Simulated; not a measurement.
# Ru6Y10, r2SCAN: a self-consistent calculation at fixed positions

Program: an electronic-structure code (development build), plane waves with its own PAW datasets. The cell is a known structure type with other elements put in, at an estimated volume. It was generated, and needn't be a real material.

## Input

Lengths are in Å, energies in eV and positions fractional. Keys for the starting density, mixing and convergence are left out.

```yaml
crystal:
  lattice:
    - [0.0, 0.0, 5.740662]
    - [5.519135, -5.519135, 2.870331]
    - [5.519135, 5.519135, -2.870331]
  atoms:
    - { symbol: Ru, position: [0.6583, 0.5, 0.8166] }
    - { symbol: Ru, position: [0.1583, 0.1834, 0.5] }
    - { symbol: Ru, position: [0.3417, 0.5, 0.1834] }
    - { symbol: Ru, position: [0.8417, 0.8166, 0.5] }
    - { symbol: Ru, position: [0.25, 0.0, 0.0] }
    - { symbol: Ru, position: [0.75, 0.0, 0.0] }
    - { symbol: "Y", position: [0.2184, 0.8661, 0.3029] }
    - { symbol: "Y", position: [0.0845, 0.6971, 0.8661] }
    - { symbol: "Y", position: [0.7816, 0.1339, 0.6971] }
    - { symbol: "Y", position: [0.9155, 0.3029, 0.1339] }
    - { symbol: "Y", position: [0.2816, 0.3029, 0.8661] }
    - { symbol: "Y", position: [0.4155, 0.8661, 0.6971] }
    - { symbol: "Y", position: [0.7184, 0.6971, 0.1339] }
    - { symbol: "Y", position: [0.5845, 0.1339, 0.3029] }
    - { symbol: "Y", position: [0.75, 0.5, 0.5] }
    - { symbol: "Y", position: [0.25, 0.5, 0.5] }
kpoints:
  mp_grid: { grid: [4, 3, 3], shift: [0.5, 0.0, 0.0] }
magnetization:
  spin_polarized: false
scf:
  occupations: { method: fermi_dirac, width: 0.0174 }
  lower_state_search: "off"
hamiltonian:
  pseudopotentials: { kind: paw }
  xc: r2scan
basis:
  ecutwfc: 500
```

## Result

- Free energy: -73944.8999 eV per cell, -4621.5562 eV per atom (its zero depends on the PAW datasets)
- Energy extrapolated to zero smearing: -73944.8945 eV per cell
- Valence electrons: 206
- k-points at the start of the run: 12
- Spin: not polarised

Electrons near each atom are the smooth valence density's integral over a sphere (radii in Å: Ru 1.40, Y 1.40). The spheres may overlap, only waves up to 11 Å⁻¹ are summed, and the values aren't ionic charges.

| Atom | Electrons |
|---|---|
| Ru 1 | 15.19 |
| Ru 2 | 15.19 |
| Ru 3 | 15.19 |
| Ru 4 | 15.19 |
| Ru 5 | 15.24 |
| Ru 6 | 15.24 |
| Y 7 | 8.97 |
| Y 8 | 8.97 |
| Y 9 | 8.97 |
| Y 10 | 8.97 |
| Y 11 | 8.97 |
| Y 12 | 8.97 |
| Y 13 | 8.97 |
| Y 14 | 8.97 |
| Y 15 | 9.18 |
| Y 16 | 9.18 |

Long-wave Fourier components of the smooth valence density, as its integral over the cell times exp(-iG·r), in electrons:

| h k l | d, Å | Re | Im |
|---|---|---|---|
| 0 0 1 | 7.805 | 5.87 | 0.00 |
| 0 1 0 | 7.805 | 5.87 | 0.00 |
| 0 1 1 | 5.519 | 7.47 | 0.00 |
| 0 1 -1 | 5.519 | 7.48 | 0.00 |
| 0 0 2 | 3.903 | 20.7 | 0.00 |
| 0 2 0 | 3.903 | 20.7 | 0.00 |
| 1 0 1 | 3.743 | -18.2 | 0.00 |
| 1 0 -2 | 3.743 | 18.2 | 0.00 |
| 1 1 1 | 3.743 | 18.2 | 0.00 |
| 1 1 -2 | 3.743 | -18.2 | 0.00 |
| 1 2 0 | 3.743 | -18.2 | 0.00 |
| 1 2 -1 | 3.743 | 18.2 | 0.00 |
| 1 -1 0 | 3.743 | 18.2 | 0.00 |
| 1 -1 -1 | 3.743 | -18.2 | 0.00 |

This state isn't known to be the ground state.
